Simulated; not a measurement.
# RbSe, r2SCAN: a self-consistent calculation at fixed positions

Program: an electronic-structure code (development build), plane waves with its own PAW datasets. The cell is a known structure type with other elements put in, at an estimated volume. It was generated, and needn't be a real material.

## Input

Lengths are in Å, energies in eV and positions fractional. Keys for the starting density, mixing and convergence are left out.

```yaml
crystal:
  lattice:
    - [0.0, 3.276341, 3.276341]
    - [3.276341, 0.0, 3.276341]
    - [3.276341, 3.276341, 0.0]
  atoms:
    - { symbol: Rb, position: [0.0, 0.0, 0.0] }
    - { symbol: Se, position: [0.25, 0.25, 0.25] }
kpoints:
  mp_grid: { grid: [5, 5, 5], shift: [0.0, 0.0, 0.0] }
magnetization:
  spin_polarized: false
scf:
  occupations: { method: tetrahedron }
  lower_state_search: "off"
hamiltonian:
  pseudopotentials: { kind: paw }
  xc: r2scan
basis:
  ecutwfc: 500
```

## Result

- Free energy: -8755.5531 eV per cell, -4377.7765 eV per atom (its zero depends on the PAW datasets)
- Valence electrons: 25
- k-points at the start of the run: 10
- Spin: not polarised

Electrons near each atom are the smooth valence density's integral over a sphere (radii in Å: Rb 1.40, Se 1.40). The spheres may overlap, only waves up to 11 Å⁻¹ are summed, and the values aren't ionic charges.

| Atom | Electrons |
|---|---|
| Rb 1 | 7.62 |
| Se 2 | 14.98 |

Long-wave Fourier components of the smooth valence density, as the integral over the cell of the density times exp(-iG·r), in electrons:

| h k l | d, Å | Re | Im |
|---|---|---|---|
| 0 0 1 | 3.783 | 5.32 | -12.5 |
| 0 1 0 | 3.783 | 5.32 | -12.5 |
| 1 0 0 | 3.783 | 5.32 | -12.5 |
| 1 1 1 | 3.783 | 5.32 | 12.5 |
| 0 1 1 | 3.276 | -6.85 | 0.00 |
| 1 0 1 | 3.276 | -6.85 | 0.00 |
| 1 1 0 | 3.276 | -6.85 | 0.00 |
| 0 1 -1 | 2.317 | 11.6 | 0.00 |
| 1 0 -1 | 2.317 | 11.6 | 0.00 |
| 1 1 2 | 2.317 | 11.6 | 0.00 |
| 1 2 1 | 2.317 | 11.6 | 0.00 |
| 1 -1 0 | 2.317 | 11.6 | 0.00 |
| 2 1 1 | 2.317 | 11.6 | 0.00 |
| 0 1 2 | 1.976 | 1.78 | 7.67 |

This state isn't known to be the ground state.
